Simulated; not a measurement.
# Gd2Ag2Sn2, PBE +U: a self-consistent calculation at fixed positions

Program: an electronic-structure code (development build), plane waves with its own PAW datasets. The cell is a known structure type with other elements put in, at an estimated volume. It was generated, and needn't be a real material.

## Input

Lengths are in Å, energies in eV and positions fractional. Keys for the starting density, mixing and convergence are left out.

```yaml
crystal:
  lattice:
    - [2.3618917, 4.09091633, 0.0]
    - [-2.3618917, 4.09091633, 0.0]
    - [0.0, 0.0, 7.3981007]
  atoms:
    - { symbol: Gd, position: [0.0, 0.0, 0.0] }
    - { symbol: Gd, position: [0.0, 0.0, 0.5] }
    - { symbol: Ag, position: [0.3333, 0.3334, 0.6907] }
    - { symbol: Ag, position: [0.6666, 0.6667, 0.1907] }
    - { symbol: Sn, position: [0.3333, 0.3334, 0.2802] }
    - { symbol: Sn, position: [0.6666, 0.6667, 0.7802] }
kpoints:
  mp_grid: { grid: [5, 5, 3], shift: [0.0, 0.0, 0.5] }
magnetization:
  spin_polarized: true
scf:
  occupations: { method: fermi_dirac }
hamiltonian:
  pseudopotentials: { kind: paw }
  xc: pbe
  hubbard:
    projectors: all-electron-ortho-atomic
    sites: [{ species: Gd, l: f, u_eff: 4.98 }]
basis:
  ecutwfc: 420
```

## Result

- Free energy: -45897.2896 eV per cell, -7649.5483 eV per atom (its zero depends on the PAW datasets)
- Energy extrapolated to zero smearing: -45897.2724 eV per cell
- Valence electrons: 102
- k-points at the start of the run: 24
- Spin: collinear
- Total spin moment of the cell: about 14.2 μB

Electrons near each atom are the smooth valence density's integral over a sphere (radii in Å: Gd 1.40, Ag 1.40, Sn 1.40). The spheres may overlap, only waves up to 11 Å⁻¹ are summed, and the values aren't ionic charges. The spin moments are the program's own, from other spheres that don't overlap.

| Atom | Electrons | Spin moment, μB |
|---|---|---|
| Gd 1 | 15.66 | 7.09 |
| Gd 2 | 15.66 | 7.09 |
| Ag 3 | 18.18 | -0.02 |
| Ag 4 | 18.18 | -0.02 |
| Sn 5 | 12.39 | -0.05 |
| Sn 6 | 12.39 | -0.05 |

Long-wave Fourier components of the smooth valence density, as its integral over the cell times exp(-iG·r), in electrons:

| h k l | d, Å | Re | Im |
|---|---|---|---|
| 0 1 0 | 4.091 | 0.48 | 0.01 |
| 1 0 0 | 4.091 | 0.48 | -0.01 |
| 1 1 0 | 4.091 | 0.49 | 0.00 |
| 0 0 2 | 3.699 | -14.7 | -12.4 |
| 0 1 1 | 3.580 | 6.82 | 12.0 |
| 0 1 -1 | 3.580 | -6.81 | 12.0 |
| 1 0 1 | 3.580 | 6.81 | 12.0 |
| 1 0 -1 | 3.580 | -6.82 | 12.0 |
| 1 1 1 | 3.580 | -6.82 | -12.0 |
| 1 1 -1 | 3.580 | 6.82 | -12.0 |
| 0 1 2 | 2.744 | 34.6 | 5.16 |
| 0 1 -2 | 2.744 | 34.6 | -5.17 |
| 1 0 2 | 2.744 | 34.6 | 5.17 |
| 1 0 -2 | 2.744 | 34.6 | -5.16 |

This state isn't known to be the ground state.
